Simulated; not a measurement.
# AuCoO2, a composed functional +U: a self-consistent calculation at fixed positions

Program: an electronic-structure code (development build), plane waves with its own PAW datasets. The cell is a known structure type with other elements put in, at an estimated volume. It was generated, and needn't be a real material.

## Input

Lengths are in Å, energies in eV and positions fractional. Keys for the starting density, mixing and convergence are left out.

```yaml
crystal:
  lattice:
    - [1.48500221, 2.57209746, 0.0]
    - [-1.48500221, 2.57209746, 0.0]
    - [0.0, -1.71473164, 6.22187339]
  atoms:
    - { symbol: Au, position: [0.0, 0.0, 0.0] }
    - { symbol: Co, position: [0.5, 0.5, 0.5] }
    - { symbol: O, position: [0.11215, 0.11215, 0.33645] }
    - { symbol: O, position: [0.88785, 0.88785, 0.66355] }
kpoints:
  mp_grid: { grid: [7, 7, 3], shift: [0.5, 0.5, 0.0] }
magnetization:
  spin_polarized: false
scf:
  occupations: { method: fermi_dirac, width: 0.1412 }
  lower_state_search: "off"
hamiltonian:
  pseudopotentials: { kind: paw }
  xc:
    exchange: { pbe: { weight: 1.0, kappa: 0.972, mu: 0.1092 } }
    correlation: lda
  hubbard:
    projectors: all-electron-ortho-atomic
    sites: [{ species: Co, l: d, u: 2.75, j: 0.53 }]
basis:
  ecutwfc: 420
```

## Result

- Free energy: -19302.1380 eV per cell, -4825.5345 eV per atom (its zero depends on the PAW datasets)
- Energy extrapolated to zero smearing: -19302.1210 eV per cell
- Valence electrons: 48
- k-points at the start of the run: 44
- Spin: not polarised

Electrons near each atom are the smooth valence density's integral over a sphere (radii in Å: Au 1.40, Co 1.39, O 0.95). The spheres may overlap, only waves up to 11 Å⁻¹ are summed, and the values aren't ionic charges.

| Atom | Electrons |
|---|---|
| Au 1 | 17.86 |
| Co 2 | 17.20 |
| O 3 | 5.64 |
| O 4 | 5.64 |

Eigenvalues of the Hubbard occupation matrices (for one spin):

- Co 2 3d: 0.36 0.37 0.99 0.99 0.99

Long-wave Fourier components of the smooth valence density, as its integral over the cell times exp(-iG·r), in electrons:

| h k l | d, Å | Re | Im |
|---|---|---|---|
| 0 0 1 | 6.222 | -4.60 | 0.00 |
| 0 0 2 | 3.111 | 20.7 | 0.00 |
| 0 1 0 | 2.548 | 4.37 | 0.00 |
| 1 1 -1 | 2.548 | 4.38 | 0.00 |
| 1 0 0 | 2.548 | 4.37 | 0.00 |
| 0 1 -1 | 2.480 | 22.0 | 0.00 |
| 1 1 0 | 2.480 | 22.0 | 0.00 |
| 1 0 -1 | 2.480 | 22.0 | 0.00 |
| 0 1 1 | 2.253 | 12.4 | 0.00 |
| 1 0 1 | 2.253 | 12.4 | 0.00 |
| 1 1 -2 | 2.253 | 12.5 | 0.00 |
| 0 1 -2 | 2.118 | -8.21 | 0.00 |
| 1 0 -2 | 2.118 | -8.21 | 0.00 |
| 1 1 1 | 2.118 | -8.21 | 0.00 |

This state isn't known to be the ground state.
